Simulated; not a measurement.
# BaGd2CoCl5Al, PBE: a self-consistent calculation at fixed positions

Program: an electronic-structure code (development build), plane waves with its own PAW datasets. The cell is a crystal's, with a point defect. It was generated, and needn't be a real material.

## Input

Lengths are in Å, energies in eV and positions fractional. Keys for the starting density, mixing and convergence are left out.

```yaml
crystal:
  lattice:
    - [-0.029096, 7.047549, 0.021939]
    - [4.518726, -0.018718, -0.004378]
    - [2.251562, 3.492664, -6.980177]
  atoms:
    - { symbol: Ba, position: [0.020877, 0.02313, 0.992586] }
    - { symbol: Gd, position: [0.688643, 0.233999, 0.628173] }
    - { symbol: Gd, position: [0.326647, 0.757439, 0.390068] }
    - { symbol: Co, position: [0.491275, 0.55618, 0.985004] }
    - { symbol: Cl, position: [0.497138, 0.033011, 0.998288] }
    - { symbol: Cl, position: [0.108497, 0.365629, 0.304784] }
    - { symbol: Cl, position: [0.578905, 0.338046, 0.307367] }
    - { symbol: Cl, position: [0.905195, 0.615037, 0.693276] }
    - { symbol: Cl, position: [0.396769, 0.658142, 0.676923] }
    - { symbol: Al, position: [0.243011, 0.53192, 0.929536] }
kpoints:
  mp_grid: { grid: [3, 4, 3], shift: [0.0, 0.0, 0.0] }
magnetization:
  spin_polarized: false
scf:
  occupations: { method: fermi_dirac }
  lower_state_search: "off"
hamiltonian:
  pseudopotentials: { kind: paw }
  xc: pbe
basis:
  ecutwfc: 420
```

## Result

- Free energy: -35665.8440 eV per cell, -3566.5844 eV per atom (its zero depends on the PAW datasets)
- Energy extrapolated to zero smearing: -35664.9744 eV per cell
- Valence electrons: 101
- k-points at the start of the run: 19
- Spin: not polarised

Electrons near each atom are the smooth valence density's integral over a sphere (radii in Å: Ba 1.40, Gd 1.40, Co 1.39, Cl 1.28, Al 1.40). The spheres may overlap, only waves up to 11 Å⁻¹ are summed, and the values aren't ionic charges.

| Atom | Electrons |
|---|---|
| Ba 1 | 7.54 |
| Gd 2 | 15.99 |
| Gd 3 | 16.03 |
| Co 4 | 16.97 |
| Cl 5 | 6.46 |
| Cl 6 | 6.28 |
| Cl 7 | 6.28 |
| Cl 8 | 6.28 |
| Cl 9 | 6.65 |
| Al 10 | 3.95 |

Long-wave Fourier components of the smooth valence density, as its integral over the cell times exp(-iG·r), in electrons:

| h k l | d, Å | Re | Im |
|---|---|---|---|
| 0 0 1 | 6.989 | -0.31 | 3.97 |
| 1 0 0 | 6.309 | -27.6 | -4.68 |
| 1 0 1 | 6.277 | -22.8 | -2.43 |
| 0 1 1 | 4.302 | 1.79 | 0.84 |
| 0 1 0 | 4.297 | -15.4 | 3.05 |
| 1 0 -1 | 3.898 | 10.5 | -1.53 |
| 1 0 2 | 3.876 | 9.28 | -8.02 |
| 1 -1 0 | 3.818 | -12.0 | 7.69 |
| 1 1 1 | 3.790 | -8.59 | -0.09 |
| 2 0 1 | 3.524 | 27.9 | -3.10 |
| 0 0 2 | 3.494 | 12.3 | 3.11 |
| 1 -1 -1 | 3.358 | 23.6 | 4.81 |
| 1 -1 1 | 3.344 | 33.1 | 2.07 |
| 1 1 0 | 3.334 | 32.3 | -3.32 |

This state isn't known to be the ground state.
